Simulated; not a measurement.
# Li6Cu4O8, PBE +U: a self-consistent calculation at fixed positions

Program: an electronic-structure code (development build), plane waves with its own PAW datasets. The cell is a known structure type with other elements put in, at an estimated volume. It was generated, and needn't be a real material.

## Input

Lengths are in Å, energies in eV and positions fractional. Keys for the starting density, mixing and convergence are left out.

```yaml
crystal:
  lattice:
    - [0.0, 2.77685678, 0.0]
    - [4.97095349, -1.38842839, 0.0]
    - [-2.88323299, 2.77685678, -12.68195891]
  atoms:
    - { symbol: Li, position: [0.0, 0.5, 0.25] }
    - { symbol: Li, position: [0.0, 0.5, 0.75] }
    - { symbol: Li, position: [0.362, 0.592, 0.434] }
    - { symbol: Li, position: [0.362, 0.592, 0.934] }
    - { symbol: Li, position: [0.638, 0.408, 0.066] }
    - { symbol: Li, position: [0.638, 0.408, 0.566] }
    - { symbol: Cu, position: [0.1609, 0.0489, 0.36355] }
    - { symbol: Cu, position: [0.1609, 0.0489, 0.86355] }
    - { symbol: Cu, position: [0.8391, 0.9511, 0.13645] }
    - { symbol: Cu, position: [0.8391, 0.9511, 0.63645] }
    - { symbol: O, position: [0.5671, 0.79, 0.3279] }
    - { symbol: O, position: [0.5671, 0.79, 0.8279] }
    - { symbol: O, position: [0.4329, 0.21, 0.1721] }
    - { symbol: O, position: [0.4329, 0.21, 0.6721] }
    - { symbol: O, position: [0.2564, 0.6917, 0.08945] }
    - { symbol: O, position: [0.2564, 0.6917, 0.58945] }
    - { symbol: O, position: [0.7436, 0.3083, 0.41055] }
    - { symbol: O, position: [0.7436, 0.3083, 0.91055] }
kpoints:
  mp_grid: { grid: [7, 4, 2], shift: [0.5, 0.0, 0.0] }
magnetization:
  spin_polarized: true
scf:
  occupations: { method: fermi_dirac }
hamiltonian:
  pseudopotentials: { kind: paw }
  xc: pbe
  hubbard:
    projectors: all-electron-ortho-atomic
    sites: [{ species: Cu, l: d, u_eff: 5.93 }]
total_charge: 1
basis:
  ecutwfc: 420
```

## Result

- Free energy: -32272.8066 eV per cell, -1792.9337 eV per atom (its zero depends on the PAW datasets)
- Energy extrapolated to zero smearing: -32272.7461 eV per cell
- Valence electrons: 141
- k-points at the start of the run: 30
- Spin: collinear
- Total spin moment of the cell: about 1.0 μB

Electrons near each atom are the smooth valence density's integral over a sphere (radii in Å: Li 1.40, Cu 1.40, O 0.95). The spheres may overlap, only waves up to 11 Å⁻¹ are summed, and the values aren't ionic charges. The spin moments are the program's own, from other spheres that don't overlap.

| Atom | Electrons | Spin moment, μB |
|---|---|---|
| Li 1 | 3.05 | 0.00 |
| Li 2 | 3.05 | 0.00 |
| Li 3 | 3.91 | 0.00 |
| Li 4 | 3.91 | 0.00 |
| Li 5 | 3.91 | 0.00 |
| Li 6 | 3.91 | 0.00 |
| Cu 7 | 19.40 | 0.28 |
| Cu 8 | 19.40 | 0.28 |
| Cu 9 | 19.40 | 0.28 |
| Cu 10 | 19.40 | 0.28 |
| O 11 | 5.63 | -0.02 |
| O 12 | 5.63 | -0.02 |
| O 13 | 5.63 | -0.02 |
| O 14 | 5.63 | -0.02 |
| O 15 | 5.64 | -0.02 |
| O 16 | 5.64 | -0.02 |
| O 17 | 5.64 | -0.02 |
| O 18 | 5.64 | -0.02 |

Long-wave Fourier components of the smooth valence density, as its integral over the cell times exp(-iG·r), in electrons:

| h k l | d, Å | Re | Im |
|---|---|---|---|
| 0 0 2 | 6.341 | -11.2 | 0.00 |
| 0 1 0 | 4.847 | 49.0 | 0.00 |
| 0 1 -2 | 4.343 | -32.6 | 0.00 |
| 0 1 2 | 3.495 | 1.12 | 0.00 |
| 0 0 4 | 3.171 | -71.9 | 0.00 |
| 0 1 -4 | 2.972 | -73.1 | 0.00 |
| 1 0 0 | 2.645 | 12.1 | 0.00 |
| 1 -1 2 | 2.645 | 12.1 | 0.00 |
| 1 0 2 | 2.581 | 26.4 | 0.00 |
| 1 -1 0 | 2.581 | 26.4 | 0.00 |
| 0 2 -2 | 2.453 | -23.9 | 0.00 |
| 0 2 0 | 2.424 | 23.9 | 0.00 |
| 0 1 4 | 2.419 | -31.7 | 0.00 |
| 1 -1 4 | 2.322 | -31.1 | 0.00 |

This state isn't known to be the ground state.
